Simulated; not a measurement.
# O2Sm2S, PBE +U with spin-orbit coupling: a self-consistent calculation at fixed positions

Program: an electronic-structure code (development build), plane waves with its own PAW datasets. The cell is strained, with displaced atoms. It was generated, and needn't be a real material.

## Input

Lengths are in Å, energies in eV and positions fractional. Keys for the starting density, mixing and convergence are left out.

```yaml
crystal:
  lattice:
    - [1.966671, 3.209216, -0.118094]
    - [-2.124332, 3.300242, -0.04566]
    - [-0.125022, -0.163182, 6.662684]
  atoms:
    - { symbol: O, position: [0.690402, 0.652889, 0.627849] }
    - { symbol: O, position: [0.330332, 0.288225, 0.378616] }
    - { symbol: Sm, position: [0.643646, 0.711525, 0.275261], spin: 5, spin_axis: [-0.01876, -0.02448, 0.99952] }
    - { symbol: Sm, position: [0.372839, 0.286611, 0.722547], spin: -5, spin_axis: [-0.01876, -0.02448, 0.99952] }
    - { symbol: S, position: [0.997666, 0.99045, 0.005645] }
kpoints:
  mp_grid: { grid: [5, 5, 3], shift: [0.5, 0.0, 0.0] }
magnetization:
  noncollinear: true
  spin_orbit: true
scf:
  occupations: { method: fermi_dirac }
hamiltonian:
  pseudopotentials: { kind: paw_fr }
  xc: pbe
  hubbard:
    sites: [{ species: Sm, l: f, u_eff: 3.43 }]
    projectors: all-electron-ortho-atomic
basis:
  ecutwfc: 420
```

## Result

- Free energy: -18550.6336 eV per cell, -3710.1267 eV per atom (its zero depends on the PAW datasets)
- Energy extrapolated to zero smearing: -18550.6329 eV per cell
- Valence electrons: 50
- k-points at the start of the run: 75
- Spin: spinor wavefunctions
- Total spin moment of the cell: about (7.0, 4.6, -0.3) μB

Electrons near each atom are the smooth valence density's integral over a sphere (radii in Å: O 0.95, Sm 1.40, S 1.32). The spheres may overlap, only waves up to 11 Å⁻¹ are summed, and the values aren't ionic charges. The spin moments are the program's own, under a smooth weight round each atom that overlaps its neighbours', so an atom can show some of a neighbour's spin and they needn't add up to the total.

| Atom | Electrons | Spin moment (x, y, z), μB |
|---|---|---|
| O 1 | 5.68 | 0.06, 0.01, -0.01 |
| O 2 | 5.70 | 0.06, 0.07, 0.00 |
| Sm 3 | 13.70 | 2.03, 4.27, 0.26 |
| Sm 4 | 13.68 | 4.70, 0.14, -0.52 |
| S 5 | 5.47 | -0.02, -0.02, 0.00 |

Eigenvalues of the Hubbard occupation matrices (spin and orbital together):

- Sm 3 4f: 0.01 0.01 0.01 0.01 0.01 0.01 0.02 0.04 0.07 1.00 1.00 1.00 1.00 1.00
- Sm 4 4f: 0.01 0.01 0.01 0.01 0.01 0.01 0.02 0.03 0.06 1.00 1.00 1.00 1.00 1.00

Long-wave Fourier components of the smooth valence density, as the integral over the cell of the density times exp(-iG·r), in electrons:

| h k l | d, Å | Re | Im |
|---|---|---|---|
| 0 0 1 | 6.653 | -7.46 | -0.05 |
| 0 1 0 | 3.536 | -5.31 | -0.59 |
| 1 0 0 | 3.386 | -13.6 | 1.00 |
| 0 0 2 | 3.326 | -14.7 | -0.48 |
| 1 1 0 | 3.249 | -13.9 | -0.05 |
| 0 1 1 | 3.129 | 17.6 | -0.23 |
| 0 1 -1 | 3.115 | -4.93 | 2.10 |
| 1 0 -1 | 3.092 | 0.46 | 0.41 |
| 1 1 -1 | 2.980 | 17.4 | -0.60 |
| 1 0 1 | 2.949 | 14.0 | -0.44 |
| 1 1 1 | 2.863 | -0.43 | 1.45 |
| 1 0 -2 | 2.445 | 6.64 | -0.46 |
| 0 1 2 | 2.429 | 7.32 | 0.96 |
| 0 1 -2 | 2.416 | 2.07 | -1.42 |

This state isn't known to be the ground state. An open f shell has many self-consistent states, and a run often ends in a higher one.
